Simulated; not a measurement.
# Rh3Sb3As3, PBE: a self-consistent calculation at fixed positions

Program: an electronic-structure code (development build), plane waves with its own PAW datasets. The cell is a known structure type with other elements put in, then strained and with its atoms displaced. It was generated, and needn't be a real material.

## Input

Lengths are in Å, energies in eV and positions fractional. Keys for the starting density, mixing and convergence are left out.

```yaml
crystal:
  lattice:
    - [6.941641, -0.058959, 0.044441]
    - [-3.52188, 6.286111, -0.09501]
    - [0.025882, -0.04895, 4.147594]
  atoms:
    - { symbol: Rh, position: [0.18264, 0.95248, 0.053586] }
    - { symbol: Rh, position: [0.762352, 0.723603, 0.997195] }
    - { symbol: Rh, position: [0.986005, 0.25371, 0.014895] }
    - { symbol: Sb, position: [0.607055, 0.001855, 0.51402] }
    - { symbol: Sb, position: [0.36683, 0.401563, 0.537344] }
    - { symbol: Sb, position: [0.003366, 0.631827, 0.50795] }
    - { symbol: As, position: [0.989621, 0.980153, 0.471131] }
    - { symbol: As, position: [0.351977, 0.673027, 0.0104] }
    - { symbol: As, position: [0.645759, 0.303945, 0.967015] }
kpoints:
  mp_grid: { grid: [3, 3, 4], shift: [0.0, 0.5, 0.0] }
magnetization:
  spin_polarized: false
scf:
  occupations: { method: fermi_dirac }
  lower_state_search: "off"
hamiltonian:
  pseudopotentials: { kind: paw }
  xc: pbe
basis:
  ecutwfc: 420
```

## Result

- Free energy: -53228.9710 eV per cell, -5914.3301 eV per atom (its zero depends on the PAW datasets)
- Energy extrapolated to zero smearing: -53228.8749 eV per cell
- Valence electrons: 141
- k-points at the start of the run: 19
- Spin: not polarised

Electrons near each atom are the smooth valence density's integral over a sphere (radii in Å: Rh 1.40, Sb 1.40, As 1.40). The spheres may overlap, only waves up to 11 Å⁻¹ are summed, and the values aren't ionic charges.

| Atom | Electrons |
|---|---|
| Rh 1 | 16.38 |
| Rh 2 | 16.23 |
| Rh 3 | 16.07 |
| Sb 4 | 12.98 |
| Sb 5 | 12.95 |
| Sb 6 | 13.06 |
| As 7 | 14.44 |
| As 8 | 14.01 |
| As 9 | 13.98 |

Long-wave Fourier components of the smooth valence density, as its integral over the cell times exp(-iG·r), in electrons:

| h k l | d, Å | Re | Im |
|---|---|---|---|
| 0 1 0 | 6.255 | 7.86 | 7.00 |
| 1 -1 0 | 6.112 | 8.61 | -2.18 |
| 1 0 0 | 6.027 | 13.8 | 1.58 |
| 0 0 1 | 4.146 | 18.1 | -1.82 |
| 1 -2 0 | 3.600 | -4.19 | -9.93 |
| 1 1 0 | 3.549 | 15.8 | 5.28 |
| 0 1 -1 | 3.494 | -9.95 | 7.42 |
| 2 -1 0 | 3.470 | 14.2 | -9.46 |
| 1 -1 1 | 3.467 | -5.43 | -3.56 |
| 0 1 1 | 3.420 | -2.30 | -7.57 |
| 1 0 -1 | 3.417 | 2.69 | 10.2 |
| 1 0 1 | 3.415 | -6.82 | -4.38 |
| 1 -1 -1 | 3.396 | -3.32 | 0.12 |
| 0 2 0 | 3.127 | -5.04 | 2.99 |

This state isn't known to be the ground state.
